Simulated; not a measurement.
# Cr2Te2, PBE +U: a self-consistent calculation at fixed positions

Program: an electronic-structure code (development build), plane waves with its own PAW datasets. The cell is a known structure type with other elements put in, at an estimated volume. It was generated, and needn't be a real material.

## Input

Lengths are in Å, energies in eV and positions fractional. Keys for the starting density, mixing and convergence are left out.

```yaml
crystal:
  lattice:
    - [2.90507603, 2.90507603, 0.0]
    - [-2.90507603, 2.90507603, 0.0]
    - [0.0, 0.0, 5.81015207]
  atoms:
    - { symbol: Cr, position: [0.0, 0.0, 0.0], spin: 4.0 }
    - { symbol: Cr, position: [0.5, 0.5, 0.5], spin: 4.0 }
    - { symbol: Te, position: [0.0, 0.0, 0.5] }
    - { symbol: Te, position: [0.5, 0.5, 0.0] }
kpoints:
  mp_grid: { grid: [5, 5, 3], shift: [0.5, 0.5, 0.5] }
magnetization:
  spin_polarized: true
scf:
  occupations: { method: fermi_dirac }
hamiltonian:
  pseudopotentials: { kind: paw }
  xc: pbe
  hubbard:
    projectors: all-electron-ortho-atomic
    sites: [{ species: Cr, l: d, u_eff: 3.87 }]
basis:
  ecutwfc: 420
```

## Result

- Free energy: -20712.6587 eV per cell, -5178.1647 eV per atom (its zero depends on the PAW datasets)
- Energy extrapolated to zero smearing: -20712.6310 eV per cell
- Valence electrons: 60
- k-points at the start of the run: 12
- Spin: collinear
- Total spin moment of the cell: about 8.0 μB

Electrons near each atom are the smooth valence density's integral over a sphere (radii in Å: Cr 1.40, Te 1.40). The spheres may overlap, only waves up to 11 Å⁻¹ are summed, and the values aren't ionic charges. The spin moments are the program's own, from other spheres that don't overlap.

| Atom | Electrons | Spin moment, μB |
|---|---|---|
| Cr 1 | 12.94 | 4.06 |
| Cr 2 | 12.94 | 4.06 |
| Te 3 | 14.17 | -0.33 |
| Te 4 | 14.17 | -0.33 |

Long-wave Fourier components of the smooth valence density, as its integral over the cell times exp(-iG·r), in electrons:

| h k l | d, Å | Re | Im |
|---|---|---|---|
| 0 1 1 | 3.354 | -0.50 | 0.00 |
| 0 1 -1 | 3.354 | -0.50 | 0.00 |
| 1 0 1 | 3.354 | -0.50 | 0.00 |
| 1 0 -1 | 3.354 | -0.50 | 0.00 |
| 0 0 2 | 2.905 | 36.6 | 0.00 |
| 1 1 0 | 2.905 | 36.6 | 0.00 |
| 1 -1 0 | 2.905 | 36.6 | 0.00 |
| 1 1 2 | 2.054 | 26.2 | 0.00 |
| 1 1 -2 | 2.054 | 26.2 | 0.00 |
| 1 -1 2 | 2.054 | 26.2 | 0.00 |
| 1 -1 -2 | 2.054 | 26.2 | 0.00 |
| 0 2 0 | 2.054 | 26.2 | 0.00 |
| 2 0 0 | 2.054 | 26.2 | 0.00 |
| 0 1 3 | 1.752 | 1.68 | 0.00 |

This state isn't known to be the ground state.
